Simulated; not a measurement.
# HgTiO3, PBE: a self-consistent calculation at fixed positions

Program: an electronic-structure code (development build), plane waves with its own PAW datasets. The cell is a known structure type with other elements put in, at an estimated volume. It was generated, and needn't be a real material.

## Input

Lengths are in Å, energies in eV and positions fractional. Keys for the starting density, mixing and convergence are left out.

```yaml
crystal:
  lattice:
    - [3.746234, 0.0, 0.0]
    - [0.0, 3.746234, 0.0]
    - [0.0, 0.0, 3.746234]
  atoms:
    - { symbol: Hg, position: [0.0, 0.0, 0.0] }
    - { symbol: Ti, position: [0.5, 0.5, 0.5] }
    - { symbol: O, position: [0.5, 0.5, 0.0] }
    - { symbol: O, position: [0.0, 0.5, 0.5] }
    - { symbol: O, position: [0.5, 0.0, 0.5] }
kpoints:
  mp_grid: { grid: [5, 5, 5], shift: [0.5, 0.5, 0.5] }
magnetization:
  spin_polarized: false
scf:
  occupations: { method: fermi_dirac, width: 0.1195 }
  lower_state_search: "off"
hamiltonian:
  pseudopotentials: { kind: paw }
  xc: pbe
basis:
  ecutwfc: 420
```

## Result

- Free energy: -18015.9294 eV per cell, -3603.1859 eV per atom (its zero depends on the PAW datasets)
- Energy extrapolated to zero smearing: -18015.9150 eV per cell
- Valence electrons: 50
- k-points at the start of the run: 10
- Spin: not polarised

Electrons near each atom are the smooth valence density's integral over a sphere (radii in Å: Hg 1.40, Ti 1.40, O 0.95). The spheres may overlap, only waves up to 11 Å⁻¹ are summed, and the values aren't ionic charges.

| Atom | Electrons |
|---|---|
| Hg 1 | 18.31 |
| Ti 2 | 12.90 |
| O 3 | 5.77 |
| O 4 | 5.77 |
| O 5 | 5.77 |

Long-wave Fourier components of the smooth valence density, as the integral over the cell of the density times exp(-iG·r), in electrons:

| h k l | d, Å | Re | Im |
|---|---|---|---|
| 0 0 1 | 3.746 | 1.11 | 0.00 |
| 0 1 0 | 3.746 | 1.11 | 0.00 |
| 1 0 0 | 3.746 | 1.11 | 0.00 |
| 0 1 1 | 2.649 | 13.5 | 0.00 |
| 0 1 -1 | 2.649 | 13.5 | 0.00 |
| 1 0 1 | 2.649 | 13.5 | 0.00 |
| 1 0 -1 | 2.649 | 13.5 | 0.00 |
| 1 1 0 | 2.649 | 13.5 | 0.00 |
| 1 -1 0 | 2.649 | 13.5 | 0.00 |
| 1 1 1 | 2.163 | 13.6 | 0.00 |
| 1 1 -1 | 2.163 | 13.6 | 0.00 |
| 1 -1 1 | 2.163 | 13.6 | 0.00 |
| 1 -1 -1 | 2.163 | 13.6 | 0.00 |
| 0 0 2 | 1.873 | 19.7 | 0.00 |

This state isn't known to be the ground state.
